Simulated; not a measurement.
# Se2Ni2Tl, PBE: a self-consistent calculation at fixed positions

Program: an electronic-structure code (development build), plane waves with its own PAW datasets. The cell is a crystal's, with a point defect. It was generated, and needn't be a real material.

## Input

Lengths are in Å, energies in eV and positions fractional. Keys for the starting density, mixing and convergence are left out.

```yaml
crystal:
  lattice:
    - [0.000122, 3.846848, -0.000342]
    - [3.847228, 0.000122, 0.000109]
    - [1.923486, 1.924079, -6.671929]
  atoms:
    - { symbol: Se, position: [0.736291, 0.220973, 0.49663] }
    - { symbol: Ni, position: [0.271575, 0.76405, 0.493604] }
    - { symbol: Se, position: [0.349513, 0.389132, 0.260719] }
    - { symbol: Ni, position: [0.61111, 0.618755, 0.744584] }
    - { symbol: Tl, position: [0.014965, 0.983738, 0.001405] }
kpoints:
  mp_grid: { grid: [5, 5, 3], shift: [0.0, 0.0, 0.0] }
magnetization:
  spin_polarized: false
scf:
  occupations: { method: fermi_dirac }
  lower_state_search: "off"
hamiltonian:
  pseudopotentials: { kind: paw }
  xc: pbe
basis:
  ecutwfc: 420
```

## Result

- Free energy: -34059.9235 eV per cell, -6811.9847 eV per atom (its zero depends on the PAW datasets)
- Energy extrapolated to zero smearing: -34059.8566 eV per cell
- Valence electrons: 81
- k-points at the start of the run: 38
- Spin: not polarised

Electrons near each atom are the smooth valence density's integral over a sphere (radii in Å: Se 1.40, Ni 1.38, Tl 1.40). The spheres may overlap, only waves up to 11 Å⁻¹ are summed, and the values aren't ionic charges.

| Atom | Electrons |
|---|---|
| Se 1 | 15.13 |
| Ni 2 | 17.62 |
| Se 3 | 15.13 |
| Ni 4 | 17.36 |
| Tl 5 | 11.22 |

Long-wave Fourier components of the smooth valence density, as the integral over the cell of the density times exp(-iG·r), in electrons:

| h k l | d, Å | Re | Im |
|---|---|---|---|
| 0 0 1 | 6.672 | -21.8 | 1.27 |
| 0 1 0 | 3.697 | -8.39 | 6.00 |
| 0 1 1 | 3.697 | -11.7 | -3.58 |
| 1 0 1 | 3.696 | -7.44 | -2.05 |
| 1 0 0 | 3.696 | -13.2 | -3.74 |
| 0 0 2 | 3.336 | 7.65 | 1.97 |
| 1 0 2 | 2.910 | 22.7 | -3.75 |
| 0 1 -1 | 2.910 | 20.0 | -0.32 |
| 0 1 2 | 2.910 | 28.5 | 0.93 |
| 1 0 -1 | 2.909 | 27.7 | 6.34 |
| 1 1 1 | 2.720 | 6.62 | 1.60 |
| 1 -1 0 | 2.720 | 5.75 | 3.53 |
| 1 1 2 | 2.519 | 23.9 | 3.68 |
| 1 -1 1 | 2.519 | 28.0 | 1.01 |

This state isn't known to be the ground state. Spin polarisation was switched off, and a magnetic state may lie much lower.
